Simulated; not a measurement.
# Ag2Tl4Cs3, PBE: a self-consistent calculation at fixed positions

Program: an electronic-structure code (development build), plane waves with its own PAW datasets. The cell is a crystal's, with a point defect. It was generated, and needn't be a real material.

## Input

Lengths are in Å, energies in eV and positions fractional. Keys for the starting density, mixing and convergence are left out.

```yaml
crystal:
  lattice:
    - [0.020946, -0.020102, 6.785391]
    - [8.028773, -0.016236, 0.024783]
    - [3.989172, 7.309321, -3.4019]
  atoms:
    - { symbol: Ag, position: [0.261579, 0.999217, 0.997319] }
    - { symbol: Ag, position: [0.748586, 0.008318, 0.999317] }
    - { symbol: Tl, position: [0.898819, 0.275712, 0.80836] }
    - { symbol: Tl, position: [0.091565, 0.724765, 0.191462] }
    - { symbol: Tl, position: [0.590197, 0.086296, 0.184781] }
    - { symbol: Tl, position: [0.402803, 0.907771, 0.817559] }
    - { symbol: Cs, position: [0.147488, 0.201357, 0.3048] }
    - { symbol: Cs, position: [0.35016, 0.491705, 0.703521] }
    - { symbol: Cs, position: [0.651783, 0.513087, 0.305233] }
kpoints:
  mp_grid: { grid: [3, 3, 3], shift: [0.5, 0.0, 0.5] }
magnetization:
  spin_polarized: false
scf:
  occupations: { method: fermi_dirac, width: 0.0419 }
  lower_state_search: "off"
hamiltonian:
  pseudopotentials: { kind: paw }
  xc: pbe
basis:
  ecutwfc: 420
```

## Result

- Free energy: -77967.7297 eV per cell, -8663.0811 eV per atom (its zero depends on the PAW datasets)
- Energy extrapolated to zero smearing: -77967.7162 eV per cell
- Valence electrons: 117
- k-points at the start of the run: 14
- Spin: not polarised

Electrons near each atom are the smooth valence density's integral over a sphere (radii in Å: Ag 1.40, Tl 1.40, Cs 1.40). The spheres may overlap, only waves up to 11 Å⁻¹ are summed, and the values aren't ionic charges.

| Atom | Electrons |
|---|---|
| Ag 1 | 18.31 |
| Ag 2 | 18.30 |
| Tl 3 | 11.36 |
| Tl 4 | 11.35 |
| Tl 5 | 11.41 |
| Tl 6 | 11.38 |
| Cs 7 | 6.69 |
| Cs 8 | 6.69 |
| Cs 9 | 6.69 |

Long-wave Fourier components of the smooth valence density, as its integral over the cell times exp(-iG·r), in electrons:

| h k l | d, Å | Re | Im |
|---|---|---|---|
| 0 0 1 | 7.307 | 46.0 | -6.29 |
| 0 1 0 | 7.049 | 38.9 | -6.97 |
| 0 1 1 | 7.025 | 49.8 | -0.48 |
| 1 0 -1 | 6.168 | -6.12 | 5.39 |
| 1 0 0 | 6.140 | -5.32 | -5.01 |
| 1 1 0 | 5.198 | 2.88 | -4.93 |
| 1 -1 -1 | 5.167 | -0.05 | 4.94 |
| 1 1 -1 | 4.250 | -20.7 | -2.53 |
| 1 -1 -2 | 4.223 | 15.7 | -3.97 |
| 1 1 1 | 4.222 | 18.1 | 5.45 |
| 1 -1 0 | 4.215 | -22.4 | 1.26 |
| 0 1 -1 | 4.172 | 34.0 | 2.35 |
| 0 1 2 | 4.157 | 36.2 | 3.72 |
| 0 2 1 | 4.014 | 1.29 | 3.29 |

This state isn't known to be the ground state.
